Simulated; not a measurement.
# AgBi, PBE: a self-consistent calculation at fixed positions

Program: an electronic-structure code (development build), plane waves with its own PAW datasets. The cell is a known structure type with other elements put in, then strained and with its atoms displaced. It was generated, and needn't be a real material.

## Input

Lengths are in Å, energies in eV and positions fractional. Keys for the starting density, mixing and convergence are left out.

```yaml
crystal:
  lattice:
    - [-0.013919, 3.019579, 3.036792]
    - [3.028888, -0.067169, 3.090041]
    - [2.985981, 3.029921, -0.024261]
  atoms:
    - { symbol: Ag, position: [0.941918, 0.948913, 0.03975] }
    - { symbol: Bi, position: [0.516278, 0.51408, 0.499673] }
kpoints:
  mp_grid: { grid: [5, 5, 5], shift: [0.5, 0.0, 0.5] }
magnetization:
  spin_polarized: true
scf:
  occupations: { method: fermi_dirac }
hamiltonian:
  pseudopotentials: { kind: paw }
  xc: pbe
basis:
  ecutwfc: 420
```

## Result

- Free energy: -19986.4694 eV per cell, -9993.2347 eV per atom (its zero depends on the PAW datasets)
- Energy extrapolated to zero smearing: -19986.4448 eV per cell
- Valence electrons: 34
- k-points at the start of the run: 63
- Spin: collinear, with every site's spin moment under 0.01 μB

Electrons near each atom are the smooth valence density's integral over a sphere (radii in Å: Ag 1.40, Bi 1.40). The spheres may overlap, only waves up to 11 Å⁻¹ are summed, and the values aren't ionic charges.

| Atom | Electrons |
|---|---|
| Ag 1 | 18.04 |
| Bi 2 | 12.77 |

Long-wave Fourier components of the smooth valence density, as its integral over the cell times exp(-iG·r), in electrons:

| h k l | d, Å | Re | Im |
|---|---|---|---|
| 0 1 0 | 3.583 | 4.12 | 5.28 |
| 0 0 1 | 3.516 | 4.37 | -3.48 |
| 1 0 0 | 3.502 | 3.93 | 5.92 |
| 1 1 1 | 3.480 | 3.66 | 7.59 |
| 1 1 0 | 3.075 | 17.8 | 6.66 |
| 1 0 1 | 3.057 | 20.6 | 0.68 |
| 0 1 1 | 3.014 | 20.4 | 0.23 |
| 0 1 -1 | 2.196 | 13.0 | 4.63 |
| 1 -1 0 | 2.167 | 14.3 | 0.34 |
| 1 2 1 | 2.162 | 11.5 | 4.99 |
| 1 0 -1 | 2.143 | 12.4 | 4.77 |
| 2 1 1 | 2.141 | 11.1 | 5.15 |
| 1 1 2 | 2.127 | 13.7 | 0.77 |
| 1 2 0 | 1.871 | 0.36 | 7.46 |

This state isn't known to be the ground state.
